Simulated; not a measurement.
# Os2Si2La, PBE: a self-consistent calculation at fixed positions

Program: an electronic-structure code (development build), plane waves with its own PAW datasets. The cell is strained, with displaced atoms. It was generated, and needn't be a real material.

## Input

Lengths are in Å, energies in eV and positions fractional. Keys for the starting density, mixing and convergence are left out.

```yaml
crystal:
  lattice:
    - [-0.04748, 4.161838, 0.060041]
    - [4.274527, -0.04748, 0.042966]
    - [2.062056, 1.985258, -4.859173]
  atoms:
    - { symbol: Os, position: [0.74992, 0.220907, 0.45255] }
    - { symbol: Os, position: [0.30495, 0.721133, 0.468986] }
    - { symbol: Si, position: [0.437289, 0.419711, 0.1972] }
    - { symbol: Si, position: [0.567465, 0.656346, 0.790348] }
    - { symbol: La, position: [0.013924, 0.021951, 0.994443] }
kpoints:
  mp_grid: { grid: [5, 5, 4], shift: [0.0, 0.5, 0.5] }
magnetization:
  spin_polarized: false
scf:
  occupations: { method: fermi_dirac }
  lower_state_search: "off"
hamiltonian:
  pseudopotentials: { kind: paw }
  xc: pbe
basis:
  ecutwfc: 420
```

## Result

- Free energy: -30290.8374 eV per cell, -6058.1675 eV per atom (its zero depends on the PAW datasets)
- Energy extrapolated to zero smearing: -30290.7772 eV per cell
- Valence electrons: 51
- k-points at the start of the run: 50
- Spin: not polarised

Electrons near each atom are the smooth valence density's integral over a sphere (radii in Å: Os 1.40, Si 1.40, La 1.40). The spheres may overlap, only waves up to 11 Å⁻¹ are summed, and the values aren't ionic charges.

| Atom | Electrons |
|---|---|
| Os 1 | 15.04 |
| Os 2 | 14.99 |
| Si 3 | 4.48 |
| Si 4 | 4.05 |
| La 5 | 8.38 |

Long-wave Fourier components of the smooth valence density, as its integral over the cell times exp(-iG·r), in electrons:

| h k l | d, Å | Re | Im |
|---|---|---|---|
| 0 0 1 | 4.908 | -16.1 | -5.98 |
| 0 1 0 | 3.948 | 3.09 | -0.14 |
| 0 1 1 | 3.888 | 1.51 | -0.45 |
| 1 0 0 | 3.871 | -1.56 | 0.22 |
| 1 0 1 | 3.790 | 8.32 | 0.02 |
| 1 -1 0 | 3.015 | -10.8 | 7.04 |
| 1 1 1 | 2.947 | -11.0 | -5.71 |
| 0 1 -1 | 2.625 | 4.37 | -0.75 |
| 1 0 -1 | 2.609 | 4.83 | -1.18 |
| 1 -1 -1 | 2.577 | 16.2 | -8.36 |
| 0 1 2 | 2.572 | 4.41 | 0.76 |
| 1 1 0 | 2.567 | 18.3 | -0.60 |
| 1 -1 1 | 2.562 | 17.5 | -1.37 |
| 1 0 2 | 2.536 | -0.44 | -1.31 |

This state isn't known to be the ground state.
